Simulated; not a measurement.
# ThS2, r2SCAN: a self-consistent calculation at fixed positions

Program: an electronic-structure code (development build), plane waves with its own PAW datasets. The cell is a known structure type with other elements put in, at an estimated volume. It was generated, and needn't be a real material.

## Input

Lengths are in Å, energies in eV and positions fractional. Keys for the starting density, mixing and convergence are left out.

```yaml
crystal:
  lattice:
    - [0.0, 3.189327, 3.189327]
    - [3.189327, 0.0, 3.189327]
    - [3.189327, 3.189327, 0.0]
  atoms:
    - { symbol: Th, position: [0.0, 0.0, 0.0] }
    - { symbol: S, position: [0.25, 0.25, 0.25] }
    - { symbol: S, position: [0.75, 0.75, 0.75] }
kpoints:
  mp_grid: { grid: [5, 5, 5], shift: [0.0, 0.0, 0.0] }
magnetization:
  spin_polarized: false
scf:
  occupations: { method: fermi_dirac }
  lower_state_search: "off"
hamiltonian:
  pseudopotentials: { kind: paw }
  xc: r2scan
basis:
  ecutwfc: 500
```

## Result

- Free energy: -15062.6765 eV per cell, -5020.8922 eV per atom (its zero depends on the PAW datasets)
- Energy extrapolated to zero smearing: -15062.6765 eV per cell
- Valence electrons: 24
- k-points at the start of the run: 10
- Spin: not polarised

Electrons near each atom are the smooth valence density's integral over a sphere (radii in Å: Th 1.40, S 1.32). The spheres may overlap, only waves up to 11 Å⁻¹ are summed, and the values aren't ionic charges.

| Atom | Electrons |
|---|---|
| Th 1 | 8.64 |
| S 2 | 5.63 |
| S 3 | 5.63 |

Long-wave Fourier components of the smooth valence density, as its integral over the cell times exp(-iG·r), in electrons:

| h k l | d, Å | Re | Im |
|---|---|---|---|
| 0 0 1 | 3.683 | 5.45 | 0.00 |
| 0 1 0 | 3.683 | 5.45 | 0.00 |
| 1 0 0 | 3.683 | 5.45 | 0.00 |
| 1 1 1 | 3.683 | 5.45 | 0.00 |
| 0 1 1 | 3.189 | -1.70 | 0.00 |
| 1 0 1 | 3.189 | -1.70 | 0.00 |
| 1 1 0 | 3.189 | -1.70 | 0.00 |
| 0 1 -1 | 2.255 | 4.52 | 0.00 |
| 1 0 -1 | 2.255 | 4.52 | 0.00 |
| 1 1 2 | 2.255 | 4.52 | 0.00 |
| 1 2 1 | 2.255 | 4.52 | 0.00 |
| 1 -1 0 | 2.255 | 4.52 | 0.00 |
| 2 1 1 | 2.255 | 4.52 | 0.00 |
| 0 1 2 | 1.923 | 0.79 | 0.00 |

This state isn't known to be the ground state.
